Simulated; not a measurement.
# V2O4, r2SCAN +U: a self-consistent calculation at fixed positions

Program: an electronic-structure code (development build), plane waves with its own PAW datasets. The cell is a known structure type with other elements put in, at an estimated volume. It was generated, and needn't be a real material.

## Input

Lengths are in Å, energies in eV and positions fractional. Keys for the starting density, mixing and convergence are left out.

```yaml
crystal:
  lattice:
    - [4.59435951, 0.0, 0.0]
    - [0.0, 4.59435951, 0.0]
    - [0.0, 0.0, 3.02010993]
  atoms:
    - { symbol: V, position: [0.0, 0.0, 0.0], spin: 1.0 }
    - { symbol: V, position: [0.5, 0.5, 0.5], spin: 1.0 }
    - { symbol: O, position: [0.304, 0.304, 0.0] }
    - { symbol: O, position: [0.696, 0.696, 0.0] }
    - { symbol: O, position: [0.804, 0.196, 0.5] }
    - { symbol: O, position: [0.196, 0.804, 0.5] }
kpoints:
  mp_grid: { grid: [4, 4, 6], shift: [0.5, 0.5, 0.0] }
magnetization:
  spin_polarized: true
scf:
  occupations: { method: fermi_dirac }
hamiltonian:
  pseudopotentials: { kind: paw }
  xc: r2scan
  hubbard:
    projectors: all-electron-ortho-atomic
    sites: [{ species: V, l: d, u_eff: 5.92 }]
basis:
  ecutwfc: 500
```

## Result

- Free energy: -8104.4333 eV per cell, -1350.7389 eV per atom (its zero depends on the PAW datasets)
- Energy extrapolated to zero smearing: -8104.4333 eV per cell
- Valence electrons: 50
- k-points at the start of the run: 12
- Spin: collinear
- Total spin moment of the cell: about 2.0 μB

Electrons near each atom are the smooth valence density's integral over a sphere (radii in Å: V 1.40, O 0.95). The spheres may overlap, only waves up to 11 Å⁻¹ are summed, and the values aren't ionic charges. The spin moments are the program's own, from other spheres that don't overlap.

| Atom | Electrons | Spin moment, μB |
|---|---|---|
| V 1 | 12.73 | 0.97 |
| V 2 | 12.73 | 0.97 |
| O 3 | 5.78 | -0.10 |
| O 4 | 5.78 | -0.10 |
| O 5 | 5.78 | -0.10 |
| O 6 | 5.78 | -0.10 |

Long-wave Fourier components of the smooth valence density, as its integral over the cell times exp(-iG·r), in electrons:

| h k l | d, Å | Re | Im |
|---|---|---|---|
| 1 1 0 | 3.249 | 19.0 | 0.00 |
| 1 -1 0 | 3.249 | 19.0 | 0.00 |
| 0 1 1 | 2.524 | 8.76 | 0.00 |
| 0 1 -1 | 2.524 | 8.76 | 0.00 |
| 1 0 1 | 2.524 | 8.76 | 0.00 |
| 1 0 -1 | 2.524 | 8.76 | 0.00 |
| 0 2 0 | 2.297 | 1.82 | 0.00 |
| 2 0 0 | 2.297 | 1.82 | 0.00 |
| 1 1 1 | 2.212 | -12.3 | 0.00 |
| 1 1 -1 | 2.212 | -12.3 | 0.00 |
| 1 -1 1 | 2.212 | 12.3 | 0.00 |
| 1 -1 -1 | 2.212 | 12.3 | 0.00 |
| 1 2 0 | 2.055 | 7.68 | 0.00 |
| 1 -2 0 | 2.055 | -7.68 | 0.00 |

This state isn't known to be the ground state.
